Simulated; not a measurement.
# La4CuLiO8, a composed functional: a self-consistent calculation at fixed positions

Program: an electronic-structure code (development build), plane waves with its own PAW datasets. The cell is disordered. It was generated, and needn't be a real material.

## Input

Lengths are in Å, energies in eV and positions fractional. Keys for the starting density, mixing and convergence are left out.

```yaml
crystal:
  lattice:
    - [5.204909, -0.948675, -0.386959]
    - [-0.591325, 5.630942, -0.507679]
    - [-0.127096, 0.218977, 6.322024]
  atoms:
    - { symbol: La, position: [0.226993, 0.895274, 0.839486] }
    - { symbol: La, position: [0.461053, 0.964284, 0.39298] }
    - { symbol: La, position: [0.863499, 0.676439, 0.245579] }
    - { symbol: La, position: [0.824138, 0.167543, 0.98436] }
    - { symbol: Cu, position: [0.578208, 0.490715, 0.722702] }
    - { symbol: Li, position: [0.051008, 0.470223, 0.59221] }
    - { symbol: O, position: [0.452912, 0.697765, 0.08311] }
    - { symbol: O, position: [0.160378, 0.542632, 0.037891] }
    - { symbol: O, position: [0.843442, 0.276759, 0.352112] }
    - { symbol: O, position: [0.074108, 0.138864, 0.589703] }
    - { symbol: O, position: [0.21934, 0.287438, 0.410838] }
    - { symbol: O, position: [0.319911, 0.53819, 0.261996] }
    - { symbol: O, position: [0.46913, 0.335666, 0.225585] }
    - { symbol: O, position: [0.422663, 0.363472, 0.977998] }
kpoints:
  mp_grid: { grid: [4, 4, 3], shift: [0.0, 0.0, 0.0] }
magnetization:
  spin_polarized: false
scf:
  occupations: { method: fermi_dirac }
  lower_state_search: "off"
hamiltonian:
  pseudopotentials: { kind: paw }
  xc: { exchange: { pbe: 0.72, rpbe: 0.28 }, correlation: pbesol }
basis:
  ecutwfc: 420
```

## Result

- Free energy: -36423.9829 eV per cell, -2601.7131 eV per atom (its zero depends on the PAW datasets)
- Energy extrapolated to zero smearing: -36423.8344 eV per cell
- Valence electrons: 114
- k-points at the start of the run: 26
- Spin: not polarised

Electrons near each atom are the smooth valence density's integral over a sphere (radii in Å: La 1.40, Cu 1.40, Li 1.40, O 0.95). The spheres may overlap, only waves up to 11 Å⁻¹ are summed, and the values aren't ionic charges.

| Atom | Electrons |
|---|---|
| La 1 | 8.54 |
| La 2 | 8.52 |
| La 3 | 8.53 |
| La 4 | 8.46 |
| Cu 5 | 18.46 |
| Li 6 | 3.80 |
| O 7 | 5.85 |
| O 8 | 5.82 |
| O 9 | 5.69 |
| O 10 | 5.63 |
| O 11 | 5.62 |
| O 12 | 5.81 |
| O 13 | 5.68 |
| O 14 | 5.66 |

Long-wave Fourier components of the smooth valence density, as the integral over the cell of the density times exp(-iG·r), in electrons:

| h k l | d, Å | Re | Im |
|---|---|---|---|
| 0 0 1 | 6.274 | 4.70 | -5.56 |
| 0 1 0 | 5.450 | -22.9 | -10.6 |
| 1 0 0 | 5.068 | -16.4 | -7.09 |
| 1 -1 0 | 4.371 | 11.4 | 0.12 |
| 0 1 -1 | 4.296 | -5.75 | 9.49 |
| 1 0 -1 | 4.191 | -0.60 | 3.36 |
| 0 1 1 | 3.955 | -4.89 | 5.79 |
| 1 0 1 | 3.733 | -8.65 | -5.95 |
| 1 -1 -1 | 3.646 | -16.3 | -9.56 |
| 1 -1 1 | 3.529 | 8.08 | 14.5 |
| 1 1 0 | 3.282 | 17.6 | -4.96 |
| 0 0 2 | 3.137 | -9.59 | 1.03 |
| 1 1 -1 | 3.072 | -3.64 | -4.68 |
| 0 1 -2 | 2.822 | 9.50 | -16.8 |

This state isn't known to be the ground state.
